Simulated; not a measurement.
# Si5Li5Ga5, r2SCAN: a self-consistent calculation at fixed positions

Program: an electronic-structure code (development build), plane waves with its own PAW datasets. The cell is a slab in vacuum. It was generated, and needn't be a real material.

## Input

Lengths are in Å, energies in eV and positions fractional. Keys for the starting density, mixing and convergence are left out.

```yaml
crystal:
  lattice:
    - [4.377235, 0.0, 0.0]
    - [0.095548, 6.155321, 0.0]
    - [0.0, 0.0, 22.578823]
  atoms:
    - { symbol: Si, position: [0.74345, 0.782364, 0.063804] }
    - { symbol: Si, position: [0.206846, 0.23182, 0.136772] }
    - { symbol: Si, position: [0.70154, 0.688367, 0.226172] }
    - { symbol: Si, position: [0.275666, 0.193222, 0.327613] }
    - { symbol: Si, position: [0.725729, 0.737014, 0.415278] }
    - { symbol: Li, position: [0.760398, 0.248662, 0.045203] }
    - { symbol: Li, position: [0.218628, 0.738019, 0.147588] }
    - { symbol: Li, position: [0.7884, 0.207783, 0.227722] }
    - { symbol: Li, position: [0.220662, 0.713246, 0.322777] }
    - { symbol: Li, position: [0.762888, 0.157724, 0.407287] }
    - { symbol: Ga, position: [0.264646, 0.459997, 0.04867] }
    - { symbol: Ga, position: [0.693663, 0.985649, 0.142966] }
    - { symbol: Ga, position: [0.230105, 0.4509, 0.233155] }
    - { symbol: Ga, position: [0.730034, 0.9776, 0.321266] }
    - { symbol: Ga, position: [0.221422, 0.465314, 0.410051] }
kpoints:
  mp_grid: { grid: [4, 3, 1], shift: [0.5, 0.5, 0.0] }
magnetization:
  spin_polarized: false
scf:
  occupations: { method: fermi_dirac }
  lower_state_search: "off"
hamiltonian:
  pseudopotentials: { kind: paw }
  xc: r2scan
basis:
  ecutwfc: 500
```

## Result

- Free energy: -23168.9594 eV per cell, -1544.5973 eV per atom (its zero depends on the PAW datasets)
- Energy extrapolated to zero smearing: -23168.8542 eV per cell
- Valence electrons: 100
- k-points at the start of the run: 6
- Spin: not polarised

Electrons near each atom are the smooth valence density's integral over a sphere (radii in Å: Si 1.40, Li 1.40, Ga 1.40). The spheres may overlap, only waves up to 11 Å⁻¹ are summed, and the values aren't ionic charges.

| Atom | Electrons |
|---|---|
| Si 1 | 3.09 |
| Si 2 | 3.18 |
| Si 3 | 3.08 |
| Si 4 | 3.20 |
| Si 5 | 2.95 |
| Li 6 | 2.60 |
| Li 7 | 2.75 |
| Li 8 | 2.83 |
| Li 9 | 2.72 |
| Li 10 | 2.74 |
| Ga 11 | 11.90 |
| Ga 12 | 12.34 |
| Ga 13 | 12.11 |
| Ga 14 | 12.20 |
| Ga 15 | 11.90 |

Long-wave Fourier components of the smooth valence density, as its integral over the cell times exp(-iG·r), in electrons:

| h k l | d, Å | Re | Im |
|---|---|---|---|
| 0 0 1 | 22.579 | 8.01 | -69.5 |
| 0 0 2 | 11.289 | -10.8 | -2.21 |
| 0 0 3 | 7.526 | 7.54 | -20.0 |
| 0 1 0 | 6.155 | -8.80 | -5.26 |
| 0 1 1 | 5.939 | -3.52 | -1.61 |
| 0 1 -1 | 5.939 | 2.09 | -1.91 |
| 0 0 4 | 5.645 | -10.2 | -4.29 |
| 0 1 2 | 5.404 | -12.1 | -3.88 |
| 0 1 -2 | 5.404 | -11.4 | 1.61 |
| 0 1 3 | 4.765 | -3.93 | 3.54 |
| 0 1 -3 | 4.765 | -2.25 | -6.52 |
| 0 0 5 | 4.516 | 7.63 | -7.75 |
| 1 0 0 | 4.377 | -1.94 | -6.85 |
| 1 0 1 | 4.297 | -4.52 | 0.81 |

This state isn't known to be the ground state.
